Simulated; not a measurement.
# Ga, r2SCAN: a self-consistent calculation at fixed positions

Program: an electronic-structure code (development build), plane waves with its own PAW datasets. The system is an isolated atom, molecule or cluster in a periodic box.

## Input

Lengths are in Å, energies in eV and positions fractional. Keys for the starting density, mixing and convergence are left out.

```yaml
crystal:
  lattice:
    - [10.942563, 0.0, 0.0]
    - [0.0, 11.781623, 0.0]
    - [0.0, 0.0, 8.414924]
  atoms:
    - { symbol: Ga, position: [0.014121, 0.042786, 0.226566] }
kpoints:
  mp_grid: { grid: [1, 1, 1], shift: [0.0, 0.0, 0.0] }
magnetization:
  spin_polarized: false
scf:
  occupations: { method: fermi_dirac }
  lower_state_search: "off"
hamiltonian:
  pseudopotentials: { kind: paw }
  xc: r2scan
basis:
  ecutwfc: 500
```

## Result

- Free energy: -3787.1358 eV per cell, -3787.1358 eV per atom (its zero depends on the PAW datasets)
- Energy extrapolated to zero smearing: -3787.0048 eV per cell
- Valence electrons: 13
- k-points at the start of the run: 1
- Spin: not polarised

Electrons near each atom are the smooth valence density's integral over a sphere (radii in Å: Ga 1.40). The spheres may overlap, only waves up to 11 Å⁻¹ are summed, and the values aren't ionic charges.

| Atom | Electrons |
|---|---|
| Ga 1 | 11.48 |

Long-wave Fourier components of the smooth valence density, as its integral over the cell times exp(-iG·r), in electrons:

| h k l | d, Å | Re | Im |
|---|---|---|---|
| 0 1 0 | 11.782 | 12.1 | -3.33 |
| 1 0 0 | 10.943 | 12.4 | -1.11 |
| 0 0 1 | 8.415 | 1.80 | -12.1 |
| 1 1 0 | 8.018 | 11.3 | -4.23 |
| 1 -1 0 | 8.018 | 11.9 | 2.16 |
| 0 1 1 | 6.848 | -1.44 | -11.8 |
| 0 1 -1 | 6.848 | 4.79 | 10.8 |
| 1 0 1 | 6.671 | 0.69 | -11.8 |
| 1 0 -1 | 6.671 | 2.76 | 11.5 |
| 0 2 0 | 5.891 | 9.83 | -5.86 |
| 1 1 1 | 5.805 | -2.39 | -11.2 |
| 1 1 -1 | 5.805 | 5.55 | 10.0 |
| 1 -1 1 | 5.805 | 3.69 | -10.9 |
| 1 -1 -1 | 5.805 | -0.38 | 11.5 |

This state isn't known to be the ground state.
